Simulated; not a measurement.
# SnUNi2, PBE +U: a self-consistent calculation at fixed positions

Program: an electronic-structure code (development build), plane waves with its own PAW datasets. The cell matches entry 1539137 of the Crystallography Open Database, at 1.029 times its volume per atom.

## Input

Lengths are in Å, energies in eV and positions fractional. Keys for the starting density, mixing and convergence are left out.

```yaml
crystal:
  lattice:
    - [0.0, 3.27379873, 3.27379873]
    - [3.27379873, 0.0, 3.27379873]
    - [3.27379873, 3.27379873, 0.0]
  atoms:
    - { symbol: Sn, position: [0.0, 0.0, 0.0], spin: 0.0 }
    - { symbol: U, position: [0.5, 0.5, 0.5], spin: 2.0 }
    - { symbol: Ni, position: [0.25, 0.25, 0.25], spin: -2.0 }
    - { symbol: Ni, position: [0.75, 0.75, 0.75], spin: 2.0 }
kpoints:
  mp_grid: { grid: [5, 5, 5], shift: [0.0, 0.0, 0.0] }
magnetization:
  spin_polarized: true
scf:
  occupations: { method: fermi_dirac, width: 0.0907 }
hamiltonian:
  pseudopotentials: { kind: paw }
  xc: pbe
  hubbard:
    projectors: atomic
    sites:
      - { species: Ni, l: d, u_eff: 2.41 }
      - { species: U, l: f, u_eff: 5.72 }
basis:
  ecutwfc: 420
```

## Result

- Free energy: -31790.6501 eV per cell, -7947.6625 eV per atom (its zero depends on the PAW datasets)
- Energy extrapolated to zero smearing: -31790.5959 eV per cell
- Valence electrons: 64
- k-points at the start of the run: 63 (the crystal's symmetry wasn't imposed)
- Spin: collinear
- Total spin moment of the cell: about 3.0 μB

Electrons near each atom are the smooth valence density's integral over a sphere (radii in Å: Sn 1.40, U 1.40, Ni 1.38). The spheres may overlap, only waves up to 11 Å⁻¹ are summed, and the values aren't ionic charges. The spin moments are the program's own, from other spheres that don't overlap.

| Atom | Electrons | Spin moment, μB |
|---|---|---|
| Sn 1 | 12.40 | 0.01 |
| U 2 | 11.10 | 2.59 |
| Ni 3 | 17.66 | 0.01 |
| Ni 4 | 17.66 | 0.01 |

Long-wave Fourier components of the smooth valence density, as the integral over the cell of the density times exp(-iG·r), in electrons:

| h k l | d, Å | Re | Im |
|---|---|---|---|
| 0 0 1 | 3.780 | 2.08 | 0.00 |
| 0 1 0 | 3.780 | 2.08 | 0.00 |
| 1 0 0 | 3.780 | 2.08 | 0.00 |
| 1 1 1 | 3.780 | 2.08 | 0.00 |
| 0 1 1 | 3.274 | -13.4 | 0.00 |
| 1 0 1 | 3.274 | -13.4 | 0.00 |
| 1 1 0 | 3.274 | -13.4 | 0.00 |
| 0 1 -1 | 2.315 | 33.0 | 0.00 |
| 1 0 -1 | 2.315 | 33.0 | 0.00 |
| 1 1 2 | 2.315 | 33.0 | 0.00 |
| 1 2 1 | 2.315 | 33.0 | 0.00 |
| 1 -1 0 | 2.315 | 33.0 | 0.00 |
| 2 1 1 | 2.315 | 33.0 | 0.00 |
| 0 1 2 | 1.974 | 3.06 | 0.00 |

This state isn't known to be the ground state. An open f shell has many self-consistent states, and a run often ends in a higher one.
